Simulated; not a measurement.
# SnCa3Ir, r2SCAN with spin-orbit coupling: a self-consistent calculation at fixed positions

Program: an electronic-structure code (development build), plane waves with its own PAW datasets. The cell is a known structure type with other elements put in, at an estimated volume. It was generated, and needn't be a real material.

## Input

Lengths are in Å, energies in eV and positions fractional. Keys for the starting density, mixing and convergence are left out.

```yaml
crystal:
  lattice:
    - [4.918037, 0.0, 0.0]
    - [0.0, 4.918037, 0.0]
    - [0.0, 0.0, 4.918037]
  atoms:
    - { symbol: Sn, position: [0.5, 0.5, 0.5] }
    - { symbol: Ca, position: [0.5, 0.0, 0.0] }
    - { symbol: Ca, position: [0.0, 0.5, 0.0] }
    - { symbol: Ca, position: [0.0, 0.0, 0.5] }
    - { symbol: Ir, position: [0.0, 0.0, 0.0] }
kpoints:
  mp_grid: { grid: [4, 4, 4], shift: [0.0, 0.0, 0.0] }
magnetization:
  noncollinear: true
  spin_orbit: true
scf:
  occupations: { method: fermi_dirac }
hamiltonian:
  pseudopotentials: { kind: paw_fr }
  xc: r2scan
basis:
  ecutwfc: 500
```

## Result

- Free energy: -23415.2199 eV per cell, -4683.0440 eV per atom (its zero depends on the PAW datasets)
- Energy extrapolated to zero smearing: -23415.1637 eV per cell
- Valence electrons: 61
- k-points at the start of the run: 10
- Spin: spinor wavefunctions, with every site's spin moment under 0.01 μB

Electrons near each atom are the smooth valence density's integral over a sphere (radii in Å: Sn 1.40, Ca 1.40, Ir 1.40). The spheres may overlap, only waves up to 11 Å⁻¹ are summed, and the values aren't ionic charges.

| Atom | Electrons |
|---|---|
| Sn 1 | 12.25 |
| Ca 2 | 8.89 |
| Ca 3 | 8.89 |
| Ca 4 | 8.89 |
| Ir 5 | 16.65 |

Long-wave Fourier components of the smooth valence density, as its integral over the cell times exp(-iG·r), in electrons:

| h k l | d, Å | Re | Im |
|---|---|---|---|
| 0 0 1 | 4.918 | 10.5 | 0.00 |
| 0 1 0 | 4.918 | 10.5 | 0.00 |
| 1 0 0 | 4.918 | 10.5 | 0.00 |
| 0 1 1 | 3.478 | 14.5 | 0.00 |
| 0 1 -1 | 3.478 | 14.5 | 0.00 |
| 1 0 1 | 3.478 | 14.5 | 0.00 |
| 1 0 -1 | 3.478 | 14.5 | 0.00 |
| 1 1 0 | 3.478 | 14.5 | 0.00 |
| 1 -1 0 | 3.478 | 14.5 | 0.00 |
| 1 1 1 | 2.839 | -14.3 | 0.00 |
| 1 1 -1 | 2.839 | -14.3 | 0.00 |
| 1 -1 1 | 2.839 | -14.3 | 0.00 |
| 1 -1 -1 | 2.839 | -14.3 | 0.00 |
| 0 0 2 | 2.459 | 28.7 | 0.00 |

This state isn't known to be the ground state.
